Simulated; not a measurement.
# LuSi2Os2, PBE: a self-consistent calculation at fixed positions

Program: an electronic-structure code (development build), plane waves with its own PAW datasets. The cell is a known structure type with other elements put in, at an estimated volume. It was generated, and needn't be a real material.

## Input

Lengths are in Å, energies in eV and positions fractional. Keys for the starting density, mixing and convergence are left out.

```yaml
crystal:
  lattice:
    - [0.0, 4.108839, 0.0]
    - [4.108839, 0.0, 0.0]
    - [2.05442, 2.05442, -4.880466]
  atoms:
    - { symbol: Lu, position: [0.0, 0.0, 0.0] }
    - { symbol: Si, position: [0.3697, 0.3697, 0.2606] }
    - { symbol: Si, position: [0.6303, 0.6303, 0.7394] }
    - { symbol: Os, position: [0.75, 0.25, 0.5] }
    - { symbol: Os, position: [0.25, 0.75, 0.5] }
kpoints:
  mp_grid: { grid: [5, 5, 4], shift: [0.5, 0.5, 0.5] }
magnetization:
  spin_polarized: false
scf:
  occupations: { method: fermi_dirac, width: 0.0745 }
  lower_state_search: "off"
hamiltonian:
  pseudopotentials: { kind: paw }
  xc: pbe
basis:
  ecutwfc: 420
```

## Result

- Free energy: -38776.3860 eV per cell, -7755.2772 eV per atom (its zero depends on the PAW datasets)
- Energy extrapolated to zero smearing: -38776.3593 eV per cell
- Valence electrons: 65
- k-points at the start of the run: 30
- Spin: not polarised

Electrons near each atom are the smooth valence density's integral over a sphere (radii in Å: Lu 1.40, Si 1.40, Os 1.40). The spheres may overlap, only waves up to 11 Å⁻¹ are summed, and the values aren't ionic charges.

| Atom | Electrons |
|---|---|
| Lu 1 | 22.81 |
| Si 2 | 4.22 |
| Si 3 | 4.22 |
| Os 4 | 15.23 |
| Os 5 | 15.23 |

Long-wave Fourier components of the smooth valence density, as its integral over the cell times exp(-iG·r), in electrons:

| h k l | d, Å | Re | Im |
|---|---|---|---|
| 0 0 1 | 4.880 | -4.84 | 0.00 |
| 0 1 1 | 3.787 | 16.8 | 0.00 |
| 1 0 1 | 3.787 | 16.8 | 0.00 |
| 0 1 0 | 3.787 | 16.8 | 0.00 |
| 1 0 0 | 3.787 | 16.8 | 0.00 |
| 1 1 1 | 2.905 | 1.18 | 0.00 |
| 1 -1 0 | 2.905 | 1.18 | 0.00 |
| 0 1 -1 | 2.551 | 16.4 | 0.00 |
| 1 0 -1 | 2.551 | 16.4 | 0.00 |
| 0 1 2 | 2.551 | 16.4 | 0.00 |
| 1 0 2 | 2.551 | 16.4 | 0.00 |
| 1 1 0 | 2.497 | 29.7 | 0.00 |
| 1 1 2 | 2.497 | 29.7 | 0.00 |
| 1 -1 1 | 2.497 | 29.7 | 0.00 |

This state isn't known to be the ground state.
